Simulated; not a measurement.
# Pd3Gd3Mg3, a composed functional: a self-consistent calculation at fixed positions

Program: an electronic-structure code (development build), plane waves with its own PAW datasets. The cell is strained, with displaced atoms. It was generated, and needn't be a real material.

## Input

Lengths are in Å, energies in eV and positions fractional. Keys for the starting density, mixing and convergence are left out.

```yaml
crystal:
  lattice:
    - [7.799553, -0.198139, 0.1459]
    - [-4.07137, 6.647442, -0.284839]
    - [0.0786, -0.131809, 4.047275]
  atoms:
    - { symbol: Pd, position: [0.355433, 0.68955, 0.451853] }
    - { symbol: Pd, position: [0.665495, 0.34135, 0.51532] }
    - { symbol: Gd, position: [0.418593, 0.972534, 0.010271] }
    - { symbol: Gd, position: [0.587207, 0.603513, 0.021328] }
    - { symbol: Gd, position: [0.979561, 0.392611, 0.993959] }
    - { symbol: Pd, position: [0.988587, 0.003828, 0.986404] }
    - { symbol: Mg, position: [0.799068, 0.014224, 0.534909] }
    - { symbol: Mg, position: [0.235298, 0.270751, 0.499841] }
    - { symbol: Mg, position: [0.013757, 0.777785, 0.492469] }
kpoints:
  mp_grid: { grid: [3, 3, 5], shift: [0.0, 0.0, 0.0] }
magnetization:
  spin_polarized: false
scf:
  occupations: { method: fermi_dirac }
  lower_state_search: standard
hamiltonian:
  pseudopotentials: { kind: paw }
  xc: { exchange: r2scan, correlation: pbe }
basis:
  ecutwfc: 500
```

## Result

- Free energy: -54750.5982 eV per cell, -6083.3998 eV per atom (its zero depends on the PAW datasets)
- Energy extrapolated to zero smearing: -54750.4093 eV per cell
- Valence electrons: 138
- k-points at the start of the run: 23
- Spin: not polarised

Electrons near each atom are the smooth valence density's integral over a sphere (radii in Å: Pd 1.40, Gd 1.40, Mg 1.40). The spheres may overlap, only waves up to 11 Å⁻¹ are summed, and the values aren't ionic charges.

| Atom | Electrons |
|---|---|
| Pd 1 | 17.39 |
| Pd 2 | 17.27 |
| Gd 3 | 15.85 |
| Gd 4 | 15.85 |
| Gd 5 | 15.84 |
| Pd 6 | 17.44 |
| Mg 7 | 9.18 |
| Mg 8 | 8.98 |
| Mg 9 | 8.96 |

Long-wave Fourier components of the smooth valence density, as its integral over the cell times exp(-iG·r), in electrons:

| h k l | d, Å | Re | Im |
|---|---|---|---|
| 1 -1 0 | 6.841 | -0.32 | 7.54 |
| 1 0 0 | 6.548 | -0.90 | 3.76 |
| 0 1 0 | 6.532 | 1.58 | 2.58 |
| 0 0 1 | 4.039 | 1.38 | -2.34 |
| 2 -1 0 | 3.894 | 22.2 | 10.1 |
| 1 -2 0 | 3.884 | 14.5 | -4.21 |
| 1 1 0 | 3.723 | 23.6 | -16.9 |
| 1 -1 1 | 3.581 | 8.13 | 5.88 |
| 0 1 -1 | 3.537 | 3.56 | -2.15 |
| 1 0 -1 | 3.440 | 13.5 | -2.93 |
| 1 0 1 | 3.435 | 2.65 | 7.93 |
| 2 -2 0 | 3.420 | 17.1 | 6.06 |
| 1 -1 -1 | 3.384 | 3.67 | 2.44 |
| 0 1 1 | 3.342 | 16.1 | 5.02 |

This state isn't known to be the ground state.
